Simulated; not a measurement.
# Si2CeAg2, PBE: a self-consistent calculation at fixed positions

Program: an electronic-structure code (development build), plane waves with its own PAW datasets. The cell is a slab in vacuum. It was generated, and needn't be a real material.

## Input

Lengths are in Å, energies in eV and positions fractional. Keys for the starting density, mixing and convergence are left out.

```yaml
crystal:
  lattice:
    - [6.262348, 0.0, 0.0]
    - [1.503384, 4.069286, 0.0]
    - [0.0, 0.0, 12.634822]
  atoms:
    - { symbol: Si, position: [0.29686, 0.355627, 0.088916] }
    - { symbol: Si, position: [0.900214, 0.56824, 0.15327] }
    - { symbol: Ce, position: [0.258321, 0.874711, 0.276931] }
    - { symbol: Ag, position: [0.544804, 0.755785, 0.043642] }
    - { symbol: Ag, position: [0.68034, 0.130612, 0.193588] }
kpoints:
  mp_grid: { grid: [3, 5, 1], shift: [0.0, 0.0, 0.0] }
magnetization:
  spin_polarized: false
scf:
  occupations: { method: fermi_dirac }
  lower_state_search: "off"
hamiltonian:
  pseudopotentials: { kind: paw }
  xc: pbe
basis:
  ecutwfc: 420
```

## Result

- Free energy: -23025.8535 eV per cell, -4605.1707 eV per atom (its zero depends on the PAW datasets)
- Energy extrapolated to zero smearing: -23025.6485 eV per cell
- Valence electrons: 58
- k-points at the start of the run: 8
- Spin: not polarised

Electrons near each atom are the smooth valence density's integral over a sphere (radii in Å: Si 1.40, Ce 1.40, Ag 1.40). The spheres may overlap, only waves up to 11 Å⁻¹ are summed, and the values aren't ionic charges.

| Atom | Electrons |
|---|---|
| Si 1 | 3.15 |
| Si 2 | 3.25 |
| Ce 3 | 9.24 |
| Ag 4 | 18.05 |
| Ag 5 | 18.15 |

Long-wave Fourier components of the smooth valence density, as the integral over the cell of the density times exp(-iG·r), in electrons:

| h k l | d, Å | Re | Im |
|---|---|---|---|
| 0 0 1 | 12.635 | 27.8 | -38.5 |
| 0 0 2 | 6.317 | -7.12 | -22.7 |
| 1 0 0 | 5.874 | -22.2 | 10.1 |
| 1 0 1 | 5.327 | -9.97 | 19.4 |
| 1 0 -1 | 5.327 | -23.9 | -0.40 |
| 1 0 2 | 4.302 | 4.65 | 9.33 |
| 1 0 -2 | 4.302 | -20.9 | -12.2 |
| 0 0 3 | 4.212 | -1.80 | 0.10 |
| 1 1 0 | 4.070 | 2.31 | -3.94 |
| 0 1 0 | 4.069 | 12.5 | 7.91 |
| 1 1 1 | 3.874 | -0.20 | -12.9 |
| 1 1 -1 | 3.874 | -9.92 | -0.81 |
| 0 1 1 | 3.873 | -0.39 | -3.14 |
| 0 1 -1 | 3.873 | 3.19 | 20.8 |

This state isn't known to be the ground state. Spin polarisation was switched off, and a magnetic state may lie much lower.
